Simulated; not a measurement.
# V2F4, a composed functional: a self-consistent calculation at fixed positions

Program: an electronic-structure code (development build), plane waves with its own PAW datasets. The cell is a known structure type with other elements put in, at an estimated volume. It was generated, and needn't be a real material.

## Input

Lengths are in Å, energies in eV and positions fractional. Keys for the starting density, mixing and convergence are left out.

```yaml
crystal:
  lattice:
    - [4.577364, 0.0, 0.0]
    - [0.0, 4.577364, 0.0]
    - [0.0, 0.0, 3.021872]
  atoms:
    - { symbol: V, position: [0.0, 0.0, 0.0], spin: 2.0 }
    - { symbol: V, position: [0.5, 0.5, 0.5], spin: -2.0 }
    - { symbol: F, position: [0.303, 0.303, 0.0] }
    - { symbol: F, position: [0.197, 0.803, 0.5] }
    - { symbol: F, position: [0.697, 0.697, 0.0] }
    - { symbol: F, position: [0.803, 0.197, 0.5] }
kpoints:
  mp_grid: { grid: [2, 2, 4], shift: [0, 0, 0] }
magnetization:
  spin_polarized: true
scf:
  occupations: { method: methfessel_paxton, width: 0.2461 }
hamiltonian:
  pseudopotentials: { kind: paw }
  xc: { preset: r2scan0, exx: 0.329 }
basis:
  ecutwfc: 500
```

## Result

The hybrid ran on the mesh above. Its free energy and density were then corrected to a 4×4×6 mesh, by adding the change that an r2SCAN run showed between the two meshes.

- Free energy: -9075.3456 eV per cell, -1512.5576 eV per atom (its zero depends on the PAW datasets)
- Valence electrons: 54
- k-points at the start of the run: 9
- Spin: collinear
- Total spin moment of the cell: about 0.0 μB

Electrons near each atom are the smooth valence density's integral over a sphere (radii in Å: V 1.40, F 0.96). The spheres may overlap, only waves up to 11 Å⁻¹ are summed, and the values aren't ionic charges. The spin moments are the program's own, from other spheres that don't overlap.

| Atom | Electrons | Spin moment, μB |
|---|---|---|
| V 1 | 12.93 | 2.19 |
| V 2 | 12.93 | -2.19 |
| F 3 | 6.89 | -0.01 |
| F 4 | 6.89 | 0.01 |
| F 5 | 6.89 | -0.01 |
| F 6 | 6.89 | 0.01 |

Long-wave Fourier components of the smooth valence density, as its integral over the cell times exp(-iG·r), in electrons:

| h k l | d, Å | Re | Im |
|---|---|---|---|
| 1 1 0 | 3.237 | 20.1 | 0.00 |
| 1 -1 0 | 3.237 | 20.1 | 0.00 |
| 0 1 1 | 2.522 | 8.35 | 0.00 |
| 0 1 -1 | 2.522 | 8.35 | 0.00 |
| 1 0 1 | 2.522 | 8.35 | 0.00 |
| 1 0 -1 | 2.522 | 8.35 | 0.00 |
| 0 2 0 | 2.289 | -0.83 | 0.00 |
| 2 0 0 | 2.289 | -0.83 | 0.00 |
| 1 1 1 | 2.209 | -15.9 | 0.00 |
| 1 1 -1 | 2.209 | -15.9 | 0.00 |
| 1 -1 1 | 2.209 | 15.9 | 0.00 |
| 1 -1 -1 | 2.209 | 15.9 | 0.00 |
| 1 2 0 | 2.047 | 9.68 | 0.00 |
| 1 -2 0 | 2.047 | -9.68 | 0.00 |

This state isn't known to be the ground state. A hybrid can settle in a wrong state on a partly filled d or f shell, so these values are doubtful.
